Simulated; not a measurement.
# Tl2Ca4In2, PBE: a self-consistent calculation at fixed positions

Program: an electronic-structure code (development build), plane waves with its own PAW datasets. The cell is a known structure type with other elements put in, at an estimated volume. It was generated, and needn't be a real material.

## Input

Lengths are in Å, energies in eV and positions fractional. Keys for the starting density, mixing and convergence are left out.

```yaml
crystal:
  lattice:
    - [0.0, 0.0, 6.575959]
    - [4.226808, -4.226808, 3.28798]
    - [4.226808, 4.226808, -3.28798]
  atoms:
    - { symbol: Tl, position: [0.25, 0.0, 0.0] }
    - { symbol: Tl, position: [0.75, 0.0, 0.0] }
    - { symbol: Ca, position: [0.6667, 0.5, 0.8334] }
    - { symbol: Ca, position: [0.1667, 0.1666, 0.5] }
    - { symbol: Ca, position: [0.3333, 0.5, 0.1666] }
    - { symbol: Ca, position: [0.8333, 0.8334, 0.5] }
    - { symbol: In, position: [0.75, 0.5, 0.5] }
    - { symbol: In, position: [0.25, 0.5, 0.5] }
kpoints:
  mp_grid: { grid: [4, 3, 3], shift: [0.5, 0.0, 0.0] }
magnetization:
  spin_polarized: false
scf:
  occupations: { method: fermi_dirac, width: 0.0222 }
  lower_state_search: "off"
hamiltonian:
  pseudopotentials: { kind: paw }
  xc: pbe
basis:
  ecutwfc: 420
```

## Result

- Free energy: -41348.2429 eV per cell, -5168.5304 eV per atom (its zero depends on the PAW datasets)
- Energy extrapolated to zero smearing: -41348.2393 eV per cell
- Valence electrons: 92
- k-points at the start of the run: 12
- Spin: not polarised

Electrons near each atom are the smooth valence density's integral over a sphere (radii in Å: Tl 1.40, Ca 1.40, In 1.40). The spheres may overlap, only waves up to 11 Å⁻¹ are summed, and the values aren't ionic charges.

| Atom | Electrons |
|---|---|
| Tl 1 | 11.27 |
| Tl 2 | 11.27 |
| Ca 3 | 8.62 |
| Ca 4 | 8.62 |
| Ca 5 | 8.62 |
| Ca 6 | 8.62 |
| In 7 | 11.83 |
| In 8 | 11.83 |

Long-wave Fourier components of the smooth valence density, as its integral over the cell times exp(-iG·r), in electrons:

| h k l | d, Å | Re | Im |
|---|---|---|---|
| 0 0 1 | 5.978 | -8.89 | 0.00 |
| 0 1 0 | 5.978 | -8.89 | 0.00 |
| 0 1 1 | 4.227 | 23.8 | 0.00 |
| 0 1 -1 | 4.227 | 23.8 | 0.00 |
| 2 1 -1 | 3.288 | -7.50 | 0.00 |
| 1 1 -2 | 3.277 | -17.9 | 0.00 |
| 1 2 -1 | 3.277 | 17.9 | 0.00 |
| 1 0 1 | 3.277 | -17.9 | 0.00 |
| 1 0 -2 | 3.277 | 17.9 | 0.00 |
| 1 1 1 | 3.277 | 17.9 | 0.00 |
| 1 2 0 | 3.277 | -17.9 | 0.00 |
| 1 -1 0 | 3.277 | 17.9 | 0.00 |
| 1 -1 -1 | 3.277 | -17.9 | 0.00 |
| 0 0 2 | 2.989 | 34.2 | 0.00 |

This state isn't known to be the ground state.
